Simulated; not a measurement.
# CaAu2B2, PBE: a self-consistent calculation at fixed positions

Program: an electronic-structure code (development build), plane waves with its own PAW datasets. The cell is a known structure type with other elements put in, then strained and with its atoms displaced. It was generated, and needn't be a real material.

## Input

Lengths are in Å, energies in eV and positions fractional. Keys for the starting density, mixing and convergence are left out.

```yaml
crystal:
  lattice:
    - [0.023168, 3.984323, 0.052601]
    - [4.025083, 0.023168, 0.017282]
    - [2.004083, 1.942743, -4.670023]
  atoms:
    - { symbol: Ca, position: [0.946773, 0.998881, 0.02407] }
    - { symbol: Au, position: [0.753068, 0.229053, 0.508149] }
    - { symbol: Au, position: [0.249396, 0.772084, 0.517529] }
    - { symbol: B, position: [0.373297, 0.367774, 0.265242] }
    - { symbol: B, position: [0.664818, 0.638952, 0.693336] }
kpoints:
  mp_grid: { grid: [5, 5, 4], shift: [0.0, 0.5, 0.5] }
magnetization:
  spin_polarized: false
scf:
  occupations: { method: fermi_dirac, width: 0.0288 }
  lower_state_search: "off"
hamiltonian:
  pseudopotentials: { kind: paw }
  xc: pbe
basis:
  ecutwfc: 420
```

## Result

- Free energy: -28425.5509 eV per cell, -5685.1102 eV per atom (its zero depends on the PAW datasets)
- Energy extrapolated to zero smearing: -28425.5469 eV per cell
- Valence electrons: 54
- k-points at the start of the run: 50
- Spin: not polarised

Electrons near each atom are the smooth valence density's integral over a sphere (radii in Å: Ca 1.40, Au 1.40, B 1.15). The spheres may overlap, only waves up to 11 Å⁻¹ are summed, and the values aren't ionic charges.

| Atom | Electrons |
|---|---|
| Ca 1 | 8.54 |
| Au 2 | 18.27 |
| Au 3 | 18.28 |
| B 4 | 2.59 |
| B 5 | 2.86 |

Long-wave Fourier components of the smooth valence density, as its integral over the cell times exp(-iG·r), in electrons:

| h k l | d, Å | Re | Im |
|---|---|---|---|
| 0 0 1 | 4.704 | -24.1 | 1.22 |
| 0 1 0 | 3.712 | 7.90 | 0.09 |
| 1 0 0 | 3.703 | 4.36 | 2.45 |
| 0 1 1 | 3.689 | -0.05 | -0.81 |
| 1 0 1 | 3.634 | 4.64 | 1.14 |
| 1 1 1 | 2.847 | -14.2 | 3.03 |
| 1 -1 0 | 2.815 | -14.4 | 1.56 |
| 1 0 -1 | 2.496 | 4.94 | 1.72 |
| 0 1 -1 | 2.484 | 4.12 | 0.35 |
| 0 1 2 | 2.464 | 9.57 | -1.56 |
| 1 1 0 | 2.463 | 22.9 | 1.36 |
| 1 0 2 | 2.433 | 5.18 | 0.51 |
| 1 -1 -1 | 2.429 | 21.9 | 3.61 |
| 1 1 2 | 2.410 | 22.0 | -2.98 |

This state isn't known to be the ground state.
